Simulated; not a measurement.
# Li4Y4O8, a composed functional: a self-consistent calculation at fixed positions

Program: an electronic-structure code (development build), plane waves with its own PAW datasets. The cell is a known structure type with other elements put in, at an estimated volume, with no exact symmetry. It was generated, and needn't be a real material.

## Input

Lengths are in Å, energies in eV and positions fractional. Keys for the starting density, mixing and convergence are left out.

```yaml
crystal:
  lattice:
    - [6.13157211, 0.12146381, -0.01057363]
    - [0.12275428, 5.85166217, -0.05982032]
    - [-3.00674838, -0.11200938, 5.71182321]
  atoms:
    - { symbol: Li, position: [0.255519, 0.627527, 0.001821] }
    - { symbol: Li, position: [0.746151, 0.13454, 0.493522] }
    - { symbol: Li, position: [0.74786, 0.375985, 0.99427] }
    - { symbol: Li, position: [0.246811, 0.880173, 0.500473] }
    - { symbol: "Y", position: [0.247458, 0.12856, 0.999384] }
    - { symbol: "Y", position: [0.747289, 0.626404, 0.506123] }
    - { symbol: "Y", position: [0.755817, 0.870324, 0.001934] }
    - { symbol: "Y", position: [0.251222, 0.371477, 0.500807] }
    - { symbol: O, position: [0.994478, 0.15403, 0.195052] }
    - { symbol: O, position: [0.004011, 0.651906, 0.298116] }
    - { symbol: O, position: [0.005396, 0.849387, 0.80492] }
    - { symbol: O, position: [0.009018, 0.345244, 0.707645] }
    - { symbol: O, position: [0.455044, 0.103243, 0.753404] }
    - { symbol: O, position: [0.561256, 0.597151, 0.757593] }
    - { symbol: O, position: [0.559996, 0.902053, 0.255046] }
    - { symbol: O, position: [0.44742, 0.405574, 0.248817] }
kpoints:
  mp_grid: { grid: [4, 3, 3], shift: [0.0, 0.0, 0.5] }
magnetization:
  spin_polarized: false
scf:
  occupations: { method: cold, width: 0.0236 }
  lower_state_search: "off"
hamiltonian:
  pseudopotentials: { kind: paw }
  xc: { exchange: r2scan, correlation: pbe }
basis:
  ecutwfc: 500
```

## Result

- Free energy: -20834.9438 eV per cell, -1302.1840 eV per atom (its zero depends on the PAW datasets)
- Energy extrapolated to zero smearing: -20834.9438 eV per cell
- Valence electrons: 104
- k-points at the start of the run: 19
- Spin: not polarised

Electrons near each atom are the smooth valence density's integral over a sphere (radii in Å: Li 1.40, Y 1.40, O 0.95). The spheres may overlap, only waves up to 11 Å⁻¹ are summed, and the values aren't ionic charges.

| Atom | Electrons |
|---|---|
| Li 1 | 3.15 |
| Li 2 | 3.09 |
| Li 3 | 3.23 |
| Li 4 | 3.03 |
| Y 5 | 9.10 |
| Y 6 | 9.04 |
| Y 7 | 9.11 |
| Y 8 | 9.05 |
| O 9 | 5.76 |
| O 10 | 5.75 |
| O 11 | 5.76 |
| O 12 | 5.76 |
| O 13 | 5.76 |
| O 14 | 5.77 |
| O 15 | 5.75 |
| O 16 | 5.76 |

Long-wave Fourier components of the smooth valence density, as the integral over the cell of the density times exp(-iG·r), in electrons:

| h k l | d, Å | Re | Im |
|---|---|---|---|
| 0 1 0 | 5.847 | -0.29 | -0.36 |
| 0 0 1 | 5.706 | 0.97 | 0.30 |
| 1 0 0 | 5.419 | 1.52 | 0.35 |
| 1 0 -1 | 5.378 | 0.86 | 0.15 |
| 0 1 -1 | 4.124 | 16.6 | 0.32 |
| 1 1 -1 | 4.050 | -2.09 | 0.37 |
| 0 1 1 | 4.045 | 17.2 | -0.19 |
| 1 1 0 | 4.029 | -17.3 | 0.41 |
| 1 -1 0 | 3.922 | 18.1 | -0.02 |
| 1 -1 -1 | 3.872 | -2.20 | -0.47 |
| 1 0 1 | 3.245 | 0.81 | 0.10 |
| 1 0 -2 | 3.219 | 2.64 | 0.18 |
| 2 0 -1 | 3.064 | -0.62 | 0.74 |
| 0 2 0 | 2.924 | -1.20 | -0.14 |

This state isn't known to be the ground state.
